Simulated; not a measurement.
# Sb4Pt4Se4, r2SCAN: a self-consistent calculation at fixed positions

Program: an electronic-structure code (development build), plane waves with its own PAW datasets. The cell is a known structure type with other elements put in, at an estimated volume. It was generated, and needn't be a real material.

## Input

Lengths are in Å, energies in eV and positions fractional. Keys for the starting density, mixing and convergence are left out.

```yaml
crystal:
  lattice:
    - [6.279618, 0.0, 0.0]
    - [0.0, 6.339126, 0.0]
    - [0.0, 0.0, 6.255606]
  atoms:
    - { symbol: Sb, position: [0.3833, 0.1364, 0.6168] }
    - { symbol: Sb, position: [0.6167, 0.8636, 0.1168] }
    - { symbol: Sb, position: [0.1167, 0.1364, 0.1168] }
    - { symbol: Sb, position: [0.8833, 0.8636, 0.6168] }
    - { symbol: Pt, position: [0.0086, 0.742, 0.0] }
    - { symbol: Pt, position: [0.9914, 0.258, 0.5] }
    - { symbol: Pt, position: [0.4914, 0.742, 0.5] }
    - { symbol: Pt, position: [0.5086, 0.258, 0.0] }
    - { symbol: Se, position: [0.6198, 0.3759, 0.382] }
    - { symbol: Se, position: [0.3802, 0.6241, 0.882] }
    - { symbol: Se, position: [0.8802, 0.3759, 0.882] }
    - { symbol: Se, position: [0.1198, 0.6241, 0.382] }
kpoints:
  mp_grid: { grid: [3, 3, 3], shift: [0.0, 0.0, 0.5] }
magnetization:
  spin_polarized: false
scf:
  occupations: { method: fermi_dirac }
  lower_state_search: "off"
hamiltonian:
  pseudopotentials: { kind: paw }
  xc: r2scan
basis:
  ecutwfc: 500
```

## Result

- Free energy: -98061.3370 eV per cell, -8171.7781 eV per atom (its zero depends on the PAW datasets)
- Energy extrapolated to zero smearing: -98061.2302 eV per cell
- Valence electrons: 196
- k-points at the start of the run: 8
- Spin: not polarised

Electrons near each atom are the smooth valence density's integral over a sphere (radii in Å: Sb 1.40, Pt 1.40, Se 1.40). The spheres may overlap, only waves up to 11 Å⁻¹ are summed, and the values aren't ionic charges.

| Atom | Electrons |
|---|---|
| Sb 1 | 13.18 |
| Sb 2 | 13.18 |
| Sb 3 | 13.18 |
| Sb 4 | 13.18 |
| Pt 5 | 17.15 |
| Pt 6 | 17.15 |
| Pt 7 | 17.15 |
| Pt 8 | 17.15 |
| Se 9 | 15.17 |
| Se 10 | 15.17 |
| Se 11 | 15.17 |
| Se 12 | 15.17 |

Long-wave Fourier components of the smooth valence density, as the integral over the cell of the density times exp(-iG·r), in electrons:

| h k l | d, Å | Re | Im |
|---|---|---|---|
| 0 1 0 | 6.339 | -10.3 | 0.00 |
| 1 1 0 | 4.461 | 5.24 | 0.00 |
| 1 -1 0 | 4.461 | -5.24 | 0.00 |
| 1 1 1 | 3.632 | 1.42 | 15.3 |
| 1 1 -1 | 3.632 | -1.42 | 15.3 |
| 1 -1 1 | 3.632 | -1.42 | -15.3 |
| 1 -1 -1 | 3.632 | 1.42 | -15.3 |
| 0 2 0 | 3.170 | -50.3 | 0.00 |
| 2 0 0 | 3.140 | 51.9 | 0.00 |
| 0 0 2 | 3.128 | 52.9 | 8.10 |
| 1 2 0 | 2.830 | -51.0 | 0.00 |
| 1 -2 0 | 2.830 | 51.0 | 0.00 |
| 2 1 0 | 2.814 | -1.50 | 0.00 |
| 2 -1 0 | 2.814 | -1.50 | 0.00 |

This state isn't known to be the ground state.
